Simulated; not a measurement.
# Yb2H4, HSE06: a self-consistent calculation at fixed positions

Program: an electronic-structure code (development build), plane waves with its own PAW datasets. The cell is strained, with displaced atoms. It was generated, and needn't be a real material.

## Input

Lengths are in Å, energies in eV and positions fractional. Keys for the starting density, mixing and convergence are left out.

```yaml
crystal:
  lattice:
    - [-2.603524, 5.211873, 2.605889]
    - [2.604411, 0.000949, 2.604878]
    - [2.605934, 2.607429, -0.000574]
  atoms:
    - { symbol: Yb, position: [0.997348, 0.041222, 0.928713] }
    - { symbol: Yb, position: [0.511279, 0.512299, 0.924954] }
    - { symbol: H, position: [0.08345, 0.386979, 0.242971] }
    - { symbol: H, position: [0.587508, 0.892425, 0.297705] }
    - { symbol: H, position: [0.390471, 0.161522, 0.743342] }
    - { symbol: H, position: [0.841682, 0.607093, 0.737461] }
kpoints:
  mp_grid: { grid: [2, 4, 4], shift: [0, 0, 0] }
magnetization:
  spin_polarized: false
scf:
  occupations: { method: fermi_dirac, width: 0.0608 }
hamiltonian:
  pseudopotentials: { kind: paw }
  xc: hse06
basis:
  ecutwfc: 420
```

## Result

The hybrid ran on the mesh above. Its free energy and density were then corrected to a 3×6×6 mesh, by adding the change that a PBE run showed between the two meshes.

- Free energy: -27653.7690 eV per cell, -4608.9615 eV per atom (its zero depends on the PAW datasets)
- Valence electrons: 52
- k-points at the start of the run: 20
- Spin: not polarised

Electrons near each atom are the smooth valence density's integral over a sphere (radii in Å: Yb 1.40, H 0.66). The spheres may overlap, only waves up to 11 Å⁻¹ are summed, and the values aren't ionic charges.

| Atom | Electrons |
|---|---|
| Yb 1 | 22.17 |
| Yb 2 | 22.29 |
| H 3 | 0.70 |
| H 4 | 0.72 |
| H 5 | 0.70 |
| H 6 | 0.72 |

Long-wave Fourier components of the smooth valence density, as its integral over the cell times exp(-iG·r), in electrons:

| h k l | d, Å | Re | Im |
|---|---|---|---|
| 1 0 0 | 6.017 | -0.18 | 2.11 |
| 1 0 1 | 3.144 | -0.37 | 0.58 |
| 0 1 1 | 3.142 | 0.97 | -3.74 |
| 0 1 0 | 3.142 | -0.69 | -3.25 |
| 0 0 1 | 3.010 | 29.5 | 14.7 |
| 1 1 1 | 3.009 | 32.1 | 8.70 |
| 2 0 0 | 3.008 | 33.7 | -1.64 |
| 1 -1 0 | 3.007 | 32.3 | 4.57 |
| 2 0 1 | 2.606 | 25.0 | 11.2 |
| 1 1 0 | 2.605 | 26.8 | -6.10 |
| 1 -1 -1 | 2.605 | 25.7 | -10.1 |
| 1 0 -1 | 2.392 | 1.05 | 1.39 |
| 2 1 1 | 2.391 | 0.26 | 0.23 |
| 2 -1 0 | 2.390 | -0.46 | 5.12 |

This state isn't known to be the ground state.
